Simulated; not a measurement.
# Sr2SbMnO6, PBE: a self-consistent calculation at fixed positions

Program: an electronic-structure code (development build), plane waves with its own PAW datasets. The cell is strained, with displaced atoms. It was generated, and needn't be a real material.

## Input

Lengths are in Å, energies in eV and positions fractional. Keys for the starting density, mixing and convergence are left out.

```yaml
crystal:
  lattice:
    - [-0.041352, 5.520499, 0.031882]
    - [5.531053, -0.041352, -0.052662]
    - [2.783156, 2.716383, -3.997944]
  atoms:
    - { symbol: Sr, position: [0.236087, 0.745229, 0.493938] }
    - { symbol: Sr, position: [0.73966, 0.249862, 0.487221] }
    - { symbol: Sb, position: [0.017899, 0.009132, 0.001997] }
    - { symbol: Mn, position: [0.474022, 0.498796, 0.001629] }
    - { symbol: O, position: [0.773465, 0.765335, 0.45902] }
    - { symbol: O, position: [0.216049, 0.203541, 0.56187] }
    - { symbol: O, position: [0.265697, 0.260518, 0.96034] }
    - { symbol: O, position: [0.222876, 0.780606, 0.96208] }
    - { symbol: O, position: [0.776432, 0.775947, 0.950164] }
    - { symbol: O, position: [0.776485, 0.276688, 0.938901] }
kpoints:
  mp_grid: { grid: [4, 4, 5], shift: [0.5, 0.5, 0.5] }
magnetization:
  spin_polarized: false
scf:
  occupations: { method: fermi_dirac }
  lower_state_search: "off"
hamiltonian:
  pseudopotentials: { kind: paw }
  xc: pbe
basis:
  ecutwfc: 420
```

## Result

- Free energy: -20877.3524 eV per cell, -2087.7352 eV per atom (its zero depends on the PAW datasets)
- Energy extrapolated to zero smearing: -20877.2056 eV per cell
- Valence electrons: 86
- k-points at the start of the run: 40
- Spin: not polarised

Electrons near each atom are the smooth valence density's integral over a sphere (radii in Å: Sr 1.40, Sb 1.40, Mn 1.40, O 0.95). The spheres may overlap, only waves up to 11 Å⁻¹ are summed, and the values aren't ionic charges.

| Atom | Electrons |
|---|---|
| Sr 1 | 8.06 |
| Sr 2 | 8.05 |
| Sb 3 | 15.55 |
| Mn 4 | 14.67 |
| O 5 | 5.81 |
| O 6 | 5.86 |
| O 7 | 5.90 |
| O 8 | 5.90 |
| O 9 | 5.68 |
| O 10 | 5.70 |

Long-wave Fourier components of the smooth valence density, as the integral over the cell of the density times exp(-iG·r), in electrons:

| h k l | d, Å | Re | Im |
|---|---|---|---|
| 0 1 1 | 4.585 | 1.26 | -0.51 |
| 1 0 0 | 4.563 | 3.26 | -3.19 |
| 1 0 1 | 4.514 | 1.58 | -2.88 |
| 0 1 0 | 4.504 | 1.38 | -0.60 |
| 0 0 1 | 3.987 | 20.1 | 5.73 |
| 1 -1 0 | 3.936 | 20.5 | -2.20 |
| 1 1 1 | 3.878 | 20.0 | -0.17 |
| 1 -1 -1 | 2.832 | 18.4 | -0.14 |
| 1 1 2 | 2.787 | 17.3 | 2.63 |
| 1 1 0 | 2.772 | 18.2 | 0.63 |
| 1 -1 1 | 2.771 | 18.9 | 1.08 |
| 0 2 1 | 2.765 | 17.6 | 0.81 |
| 2 0 1 | 2.760 | 17.5 | 0.13 |
| 0 1 2 | 2.413 | -3.85 | 0.10 |

This state isn't known to be the ground state. Spin polarisation was switched off, and a magnetic state may lie much lower.
